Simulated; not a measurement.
# InSiTe3, a composed functional: a self-consistent calculation at fixed positions

Program: an electronic-structure code (development build), plane waves with its own PAW datasets. The cell is strained, with displaced atoms. It was generated, and needn't be a real material.

## Input

Lengths are in Å, energies in eV and positions fractional. Keys for the starting density, mixing and convergence are left out.

```yaml
crystal:
  lattice:
    - [3.541108, 6.131932, 0.001989]
    - [-3.479786, 6.096527, 0.025674]
    - [-0.023883, 0.016105, 7.127157]
  atoms:
    - { symbol: In, position: [0.292711, 0.342682, 0.536046] }
    - { symbol: Si, position: [0.979082, 0.994856, 0.358449] }
    - { symbol: Te, position: [0.018048, 0.636421, 0.229504] }
    - { symbol: Te, position: [0.381746, 0.941518, 0.235502] }
    - { symbol: Te, position: [0.647376, 0.355803, 0.212259] }
kpoints:
  mp_grid: { grid: [3, 3, 3], shift: [0.5, 0.5, 0.0] }
magnetization:
  spin_polarized: false
scf:
  occupations: { method: fermi_dirac }
  lower_state_search: "off"
hamiltonian:
  pseudopotentials: { kind: paw }
  xc: { exchange: b88, correlation: pbe }
basis:
  ecutwfc: 420
```

## Result

- Free energy: -27257.6245 eV per cell, -5451.5249 eV per atom (its zero depends on the PAW datasets)
- Energy extrapolated to zero smearing: -27257.5325 eV per cell
- Valence electrons: 65
- k-points at the start of the run: 14
- Spin: not polarised

Electrons near each atom are the smooth valence density's integral over a sphere (radii in Å: In 1.40, Si 1.40, Te 1.40). The spheres may overlap, only waves up to 11 Å⁻¹ are summed, and the values aren't ionic charges.

| Atom | Electrons |
|---|---|
| In 1 | 11.28 |
| Si 2 | 2.95 |
| Te 3 | 14.03 |
| Te 4 | 13.92 |
| Te 5 | 13.95 |

Long-wave Fourier components of the smooth valence density, as the integral over the cell of the density times exp(-iG·r), in electrons:

| h k l | d, Å | Re | Im |
|---|---|---|---|
| 0 0 1 | 7.127 | -6.63 | -42.3 |
| 1 0 0 | 6.115 | -4.90 | -10.1 |
| 1 1 0 | 6.114 | -4.61 | 7.49 |
| 0 1 0 | 6.062 | -7.83 | -4.60 |
| 1 1 1 | 4.651 | 4.05 | -10.1 |
| 1 0 -1 | 4.649 | -2.01 | 8.78 |
| 0 1 1 | 4.636 | 8.40 | 8.36 |
| 1 0 1 | 4.633 | 2.54 | 12.3 |
| 1 1 -1 | 4.630 | 9.11 | -4.43 |
| 0 1 -1 | 4.599 | -3.98 | 6.28 |
| 0 0 2 | 3.563 | -22.9 | -11.7 |
| 2 1 0 | 3.541 | -5.01 | 32.5 |
| 1 -1 0 | 3.510 | -10.8 | -18.6 |
| 1 2 0 | 3.510 | -0.47 | -27.6 |

This state isn't known to be the ground state.
